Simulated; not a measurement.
# B2Al2Sr3, PBE: a self-consistent calculation at fixed positions

Program: an electronic-structure code (development build), plane waves with its own PAW datasets. The cell is a known structure type with other elements put in, at an estimated volume. It was generated, and needn't be a real material.

## Input

Lengths are in Å, energies in eV and positions fractional. Keys for the starting density, mixing and convergence are left out.

```yaml
crystal:
  lattice:
    - [0.0, 0.0, 4.635721]
    - [3.910338, 0.0, 0.0]
    - [1.955169, 9.123002, -2.31786]
  atoms:
    - { symbol: B, position: [0.361, 0.639, 0.722] }
    - { symbol: B, position: [0.639, 0.361, 0.278] }
    - { symbol: Al, position: [0.434, 0.066, 0.868] }
    - { symbol: Al, position: [0.566, 0.934, 0.132] }
    - { symbol: Sr, position: [0.0, 0.5, 0.0] }
    - { symbol: Sr, position: [0.185, 0.815, 0.37] }
    - { symbol: Sr, position: [0.815, 0.185, 0.63] }
kpoints:
  mp_grid: { grid: [4, 5, 2], shift: [0.0, 0.0, 0.0] }
magnetization:
  spin_polarized: false
scf:
  occupations: { method: cold, width: 0.0566 }
  lower_state_search: "off"
hamiltonian:
  pseudopotentials: { kind: paw }
  xc: pbe
basis:
  ecutwfc: 420
```

## Result

- Free energy: -12017.6549 eV per cell, -1716.8078 eV per atom (its zero depends on the PAW datasets)
- Energy extrapolated to zero smearing: -12017.6540 eV per cell
- Valence electrons: 42
- k-points at the start of the run: 22
- Spin: not polarised

Electrons near each atom are the smooth valence density's integral over a sphere (radii in Å: B 1.15, Al 1.40, Sr 1.40). The spheres may overlap, only waves up to 11 Å⁻¹ are summed, and the values aren't ionic charges.

| Atom | Electrons |
|---|---|
| B 1 | 2.37 |
| B 2 | 2.37 |
| Al 3 | 2.21 |
| Al 4 | 2.21 |
| Sr 5 | 8.11 |
| Sr 6 | 8.06 |
| Sr 7 | 8.06 |

Long-wave Fourier components of the smooth valence density, as its integral over the cell times exp(-iG·r), in electrons:

| h k l | d, Å | Re | Im |
|---|---|---|---|
| 0 0 1 | 9.123 | -0.79 | 0.00 |
| 0 0 2 | 4.561 | 1.39 | 0.00 |
| 1 0 -1 | 4.493 | 6.40 | 0.00 |
| 1 0 0 | 4.493 | 6.40 | 0.00 |
| 0 1 0 | 3.824 | -1.69 | 0.00 |
| 0 1 1 | 3.824 | -1.69 | 0.00 |
| 1 0 -2 | 3.687 | -2.39 | 0.00 |
| 1 0 1 | 3.687 | -2.40 | 0.00 |
| 0 1 2 | 3.289 | -11.4 | 0.00 |
| 0 1 -1 | 3.289 | -11.4 | 0.00 |
| 0 0 3 | 3.041 | 12.8 | 0.00 |
| 1 1 0 | 2.989 | 6.37 | 0.00 |
| 1 -1 -1 | 2.989 | 6.37 | 0.00 |
| 1 0 2 | 2.867 | 13.2 | 0.00 |

This state isn't known to be the ground state.
